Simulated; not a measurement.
# H2Rh2S2KNi2, r2SCAN +U: a self-consistent calculation at fixed positions

Program: an electronic-structure code (development build), plane waves with its own PAW datasets. The cell is a stack of two films. It was generated, and needn't be a real material.

## Input

Lengths are in Å, energies in eV and positions fractional. Keys for the starting density, mixing and convergence are left out.

```yaml
crystal:
  lattice:
    - [3.355903, 0.012621, -0.01503]
    - [-0.0135, -3.556383, 0.044484]
    - [-0.049794, -0.137777, 11.00785]
  atoms:
    - { symbol: H, position: [0.229401, 0.03944, 0.0473] }
    - { symbol: Rh, position: [0.749503, 0.02327, 0.195373] }
    - { symbol: Rh, position: [0.672111, 0.499762, 0.055986] }
    - { symbol: H, position: [0.354046, 0.464631, 0.207798] }
    - { symbol: S, position: [0.276828, 0.064579, 0.387904] }
    - { symbol: S, position: [0.735988, 0.591261, 0.704075] }
    - { symbol: K, position: [0.160105, 0.046435, 0.874863] }
    - { symbol: Ni, position: [0.219325, 0.560995, 0.516911] }
    - { symbol: Ni, position: [0.674712, 0.023924, 0.531927] }
kpoints:
  mp_grid: { grid: [5, 5, 2], shift: [0.5, 0.0, 0.5] }
magnetization:
  spin_polarized: false
scf:
  occupations: { method: fermi_dirac }
  lower_state_search: "off"
hamiltonian:
  pseudopotentials: { kind: paw }
  xc: r2scan
  hubbard:
    projectors: all-electron-ortho-atomic
    sites: [{ species: Ni, l: d, u_eff: 6.88 }]
basis:
  ecutwfc: 500
```

## Result

- Free energy: -27896.5800 eV per cell, -3099.6200 eV per atom (its zero depends on the PAW datasets)
- Energy extrapolated to zero smearing: -27896.4297 eV per cell
- Valence electrons: 93
- k-points at the start of the run: 25
- Spin: not polarised

Electrons near each atom are the smooth valence density's integral over a sphere (radii in Å: H 0.66, Rh 1.40, S 1.32, K 1.40, Ni 1.38). The spheres may overlap, only waves up to 11 Å⁻¹ are summed, and the values aren't ionic charges.

| Atom | Electrons |
|---|---|
| H 1 | 0.56 |
| Rh 2 | 16.23 |
| Rh 3 | 16.34 |
| H 4 | 0.52 |
| S 5 | 5.48 |
| S 6 | 5.20 |
| K 7 | 8.03 |
| Ni 8 | 17.87 |
| Ni 9 | 17.99 |

Eigenvalues of the Hubbard occupation matrices (for one spin):

- Ni 8 3d: 0.81 0.88 0.93 0.95 0.96
- Ni 9 3d: 0.69 0.92 0.95 0.97 0.97

Long-wave Fourier components of the smooth valence density, as its integral over the cell times exp(-iG·r), in electrons:

| h k l | d, Å | Re | Im |
|---|---|---|---|
| 0 0 1 | 11.005 | -12.6 | -9.08 |
| 0 0 2 | 5.503 | 27.8 | -20.4 |
| 0 0 3 | 3.668 | -30.7 | 7.29 |
| 0 1 0 | 3.555 | 6.41 | 0.04 |
| 0 1 1 | 3.408 | -8.20 | -10.4 |
| 0 1 -1 | 3.359 | -1.68 | 0.69 |
| 1 0 0 | 3.356 | -7.53 | 14.7 |
| 1 0 -1 | 3.218 | -9.83 | 8.58 |
| 1 0 1 | 3.202 | 12.0 | 15.3 |
| 0 1 2 | 3.021 | -10.8 | 8.89 |
| 0 1 -2 | 2.953 | -15.2 | -2.73 |
| 1 0 -2 | 2.876 | -27.7 | -12.9 |
| 1 0 2 | 2.854 | 15.0 | 2.11 |
| 0 0 4 | 2.751 | 19.4 | -12.3 |

This state isn't known to be the ground state.
